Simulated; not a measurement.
# Ge2Zr2Se2, r2SCAN with spin-orbit coupling: a self-consistent calculation at fixed positions

Program: an electronic-structure code (development build), plane waves with its own PAW datasets. The cell matches entry 1538436 of the Crystallography Open Database, at 1.045 times its volume per atom.

## Input

Lengths are in Å, energies in eV and positions fractional. Keys for the starting density, mixing and convergence are left out.

```yaml
crystal:
  lattice:
    - [3.744198, 0.0, 0.0]
    - [0.0, 3.744198, 0.0]
    - [0.0, 0.0, 8.361028]
  atoms:
    - { symbol: Ge, position: [0.0, 0.0, 0.0] }
    - { symbol: Ge, position: [0.5, 0.5, 0.0] }
    - { symbol: Zr, position: [0.0, 0.5, 0.268] }
    - { symbol: Zr, position: [0.5, 0.0, 0.732] }
    - { symbol: Se, position: [0.0, 0.5, 0.618] }
    - { symbol: Se, position: [0.5, 0.0, 0.382] }
kpoints:
  mp_grid: { grid: [5, 5, 2], shift: [0.5, 0.5, 0.0] }
magnetization:
  noncollinear: true
  spin_orbit: true
scf:
  occupations: { method: fermi_dirac }
hamiltonian:
  pseudopotentials: { kind: paw_fr }
  xc: r2scan
basis:
  ecutwfc: 500
```

## Result

- Free energy: -27937.0364 eV per cell, -4656.1727 eV per atom (its zero depends on the PAW datasets)
- Energy extrapolated to zero smearing: -27937.0026 eV per cell
- Valence electrons: 84
- k-points at the start of the run: 12
- Spin: spinor wavefunctions, with every site's spin moment under 0.01 μB

Electrons near each atom are the smooth valence density's integral over a sphere (radii in Å: Ge 1.40, Zr 1.40, Se 1.40). The spheres may overlap, only waves up to 11 Å⁻¹ are summed, and the values aren't ionic charges.

| Atom | Electrons |
|---|---|
| Ge 1 | 13.18 |
| Ge 2 | 13.18 |
| Zr 3 | 9.91 |
| Zr 4 | 9.91 |
| Se 5 | 15.27 |
| Se 6 | 15.27 |

Long-wave Fourier components of the smooth valence density, as its integral over the cell times exp(-iG·r), in electrons:

| h k l | d, Å | Re | Im |
|---|---|---|---|
| 0 0 1 | 8.361 | 1.74 | 0.00 |
| 0 0 2 | 4.181 | 9.35 | 0.00 |
| 0 1 1 | 3.417 | 0.00 | -2.55 |
| 0 1 -1 | 3.417 | 0.00 | 2.55 |
| 1 0 1 | 3.417 | 0.00 | 2.55 |
| 1 0 -1 | 3.417 | 0.00 | -2.55 |
| 0 1 2 | 2.789 | 0.00 | 18.4 |
| 0 1 -2 | 2.789 | 0.00 | -18.4 |
| 1 0 2 | 2.789 | 0.00 | -18.4 |
| 1 0 -2 | 2.789 | 0.00 | 18.4 |
| 0 0 3 | 2.787 | 34.4 | 0.00 |
| 1 1 0 | 2.647 | -12.0 | 0.00 |
| 1 -1 0 | 2.647 | -12.0 | 0.00 |
| 1 1 1 | 2.524 | 32.7 | 0.00 |

This state isn't known to be the ground state.
